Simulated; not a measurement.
# Pd2Dy, r2SCAN: a self-consistent calculation at fixed positions

Program: an electronic-structure code (development build), plane waves with its own PAW datasets. The cell is a known structure type with other elements put in, then strained and with its atoms displaced. It was generated, and needn't be a real material.

## Input

Lengths are in Å, energies in eV and positions fractional. Keys for the starting density, mixing and convergence are left out.

```yaml
crystal:
  lattice:
    - [-0.068952, 4.009523, 0.046467]
    - [4.126343, -0.068952, 0.040157]
    - [1.980714, 1.914765, -4.672091]
  atoms:
    - { symbol: Pd, position: [0.781926, 0.23744, 0.497204] }
    - { symbol: Pd, position: [0.2597, 0.703456, 0.517047] }
    - { symbol: Dy, position: [0.054241, 0.95169, 0.042067] }
kpoints:
  mp_grid: { grid: [5, 5, 4], shift: [0.5, 0.0, 0.0] }
magnetization:
  spin_polarized: false
scf:
  occupations: { method: fermi_dirac }
  lower_state_search: standard
hamiltonian:
  pseudopotentials: { kind: paw }
  xc: r2scan
basis:
  ecutwfc: 500
```

## Result

- Free energy: -24586.0147 eV per cell, -8195.3382 eV per atom (its zero depends on the PAW datasets)
- Energy extrapolated to zero smearing: -24585.8311 eV per cell
- Valence electrons: 56
- k-points at the start of the run: 51
- Spin: not polarised

Electrons near each atom are the smooth valence density's integral over a sphere (radii in Å: Pd 1.40, Dy 1.40). The spheres may overlap, only waves up to 11 Å⁻¹ are summed, and the values aren't ionic charges.

| Atom | Electrons |
|---|---|
| Pd 1 | 17.20 |
| Pd 2 | 17.21 |
| Dy 3 | 17.73 |

Long-wave Fourier components of the smooth valence density, as its integral over the cell times exp(-iG·r), in electrons:

| h k l | d, Å | Re | Im |
|---|---|---|---|
| 0 0 1 | 4.714 | -14.6 | -2.87 |
| 0 1 0 | 3.807 | 11.0 | 3.81 |
| 0 1 1 | 3.750 | 15.6 | 0.73 |
| 1 0 0 | 3.720 | 15.4 | -5.04 |
| 1 0 1 | 3.656 | 11.5 | -8.05 |
| 1 -1 0 | 2.924 | -11.7 | -0.41 |
| 1 1 1 | 2.826 | -10.4 | -3.85 |
| 0 1 -1 | 2.525 | 12.5 | 6.68 |
| 1 0 -1 | 2.502 | 8.34 | -0.60 |
| 1 -1 -1 | 2.488 | 29.0 | -9.37 |
| 1 -1 1 | 2.482 | 24.9 | -15.4 |
| 0 1 2 | 2.475 | 10.9 | -2.39 |
| 1 1 0 | 2.457 | 29.8 | 0.59 |
| 1 0 2 | 2.445 | 5.91 | -7.96 |

This state isn't known to be the ground state.
